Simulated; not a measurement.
# BaVO3, PBE: a self-consistent calculation at fixed positions

Program: an electronic-structure code (development build), plane waves with its own PAW datasets. The cell is a known structure type with other elements put in, at an estimated volume. It was generated, and needn't be a real material.

## Input

Lengths are in Å, energies in eV and positions fractional. Keys for the starting density, mixing and convergence are left out.

```yaml
crystal:
  lattice:
    - [4.0190519, 0.0, 0.0]
    - [0.0, 4.0190519, 0.0]
    - [0.0, 0.0, 4.0190519]
  atoms:
    - { symbol: Ba, position: [0.5, 0.5, 0.5] }
    - { symbol: V, position: [0.0, 0.0, 0.0] }
    - { symbol: O, position: [0.5, 0.0, 0.0] }
    - { symbol: O, position: [0.0, 0.5, 0.0] }
    - { symbol: O, position: [0.0, 0.0, 0.5] }
kpoints:
  mp_grid: { grid: [5, 5, 5], shift: [0.5, 0.5, 0.5] }
magnetization:
  spin_polarized: false
scf:
  occupations: { method: fermi_dirac }
  lower_state_search: "off"
hamiltonian:
  pseudopotentials: { kind: paw }
  xc: pbe
basis:
  ecutwfc: 420
```

## Result

- Free energy: -10570.1544 eV per cell, -2114.0309 eV per atom (its zero depends on the PAW datasets)
- Energy extrapolated to zero smearing: -10570.1371 eV per cell
- Valence electrons: 41
- k-points at the start of the run: 10
- Spin: not polarised

Electrons near each atom are the smooth valence density's integral over a sphere (radii in Å: Ba 1.40, V 1.40, O 0.95). The spheres may overlap, only waves up to 11 Å⁻¹ are summed, and the values aren't ionic charges.

| Atom | Electrons |
|---|---|
| Ba 1 | 7.43 |
| V 2 | 12.74 |
| O 3 | 5.65 |
| O 4 | 5.65 |
| O 5 | 5.65 |

Long-wave Fourier components of the smooth valence density, as its integral over the cell times exp(-iG·r), in electrons:

| h k l | d, Å | Re | Im |
|---|---|---|---|
| 0 0 1 | 4.019 | 9.57 | 0.00 |
| 0 1 0 | 4.019 | 9.57 | 0.00 |
| 1 0 0 | 4.019 | 9.57 | 0.00 |
| 0 1 1 | 2.842 | 6.61 | 0.00 |
| 0 1 -1 | 2.842 | 6.61 | 0.00 |
| 1 0 1 | 2.842 | 6.61 | 0.00 |
| 1 0 -1 | 2.842 | 6.61 | 0.00 |
| 1 1 0 | 2.842 | 6.61 | 0.00 |
| 1 -1 0 | 2.842 | 6.61 | 0.00 |
| 1 1 1 | 2.320 | -6.07 | 0.00 |
| 1 1 -1 | 2.320 | -6.07 | 0.00 |
| 1 -1 1 | 2.320 | -6.07 | 0.00 |
| 1 -1 -1 | 2.320 | -6.07 | 0.00 |
| 0 0 2 | 2.010 | 15.7 | 0.00 |

This state isn't known to be the ground state.
